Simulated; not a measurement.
# CoCl2, PBE: a self-consistent calculation at fixed positions

Program: an electronic-structure code (development build), plane waves with its own PAW datasets. The cell is a known structure type with other elements put in, at an estimated volume. It was generated, and needn't be a real material.

## Input

Lengths are in Å, energies in eV and positions fractional. Keys for the starting density, mixing and convergence are left out.

```yaml
crystal:
  lattice:
    - [1.75181, 3.034221, 0.0]
    - [-1.75181, 3.034221, 0.0]
    - [0.0, 0.0, 5.826672]
  atoms:
    - { symbol: Co, position: [0.0, 0.0, 0.0] }
    - { symbol: Cl, position: [0.33333, 0.33334, 0.25] }
    - { symbol: Cl, position: [0.66667, 0.66666, 0.75] }
kpoints:
  mp_grid: { grid: [6, 6, 3], shift: [0.0, 0.0, 0.0] }
magnetization:
  spin_polarized: false
scf:
  occupations: { method: cold, width: 0.2686 }
  lower_state_search: "off"
hamiltonian:
  pseudopotentials: { kind: paw }
  xc: pbe
basis:
  ecutwfc: 420
```

## Result

- Free energy: -7285.8616 eV per cell, -2428.6205 eV per atom (its zero depends on the PAW datasets)
- Energy extrapolated to zero smearing: -7285.8346 eV per cell
- Valence electrons: 31
- k-points at the start of the run: 17
- Spin: not polarised

Electrons near each atom are the smooth valence density's integral over a sphere (radii in Å: Co 1.39, Cl 1.28). The spheres may overlap, only waves up to 11 Å⁻¹ are summed, and the values aren't ionic charges.

| Atom | Electrons |
|---|---|
| Co 1 | 16.17 |
| Cl 2 | 6.16 |
| Cl 3 | 6.16 |

Long-wave Fourier components of the smooth valence density, as its integral over the cell times exp(-iG·r), in electrons:

| h k l | d, Å | Re | Im |
|---|---|---|---|
| 0 0 1 | 5.827 | 15.4 | 0.00 |
| 0 1 0 | 3.034 | 9.07 | 0.00 |
| 1 0 0 | 3.034 | 9.07 | 0.00 |
| 1 1 0 | 3.034 | 9.07 | 0.00 |
| 0 0 2 | 2.913 | 5.72 | 0.00 |
| 0 1 1 | 2.691 | 6.75 | 0.00 |
| 0 1 -1 | 2.691 | 16.8 | 0.00 |
| 1 0 1 | 2.691 | 6.75 | 0.00 |
| 1 0 -1 | 2.691 | 16.8 | 0.00 |
| 1 1 1 | 2.691 | 16.8 | 0.00 |
| 1 1 -1 | 2.691 | 6.75 | 0.00 |
| 0 1 2 | 2.102 | 11.6 | 0.00 |
| 0 1 -2 | 2.102 | 11.6 | 0.00 |
| 1 0 2 | 2.102 | 11.6 | 0.00 |

This state isn't known to be the ground state.
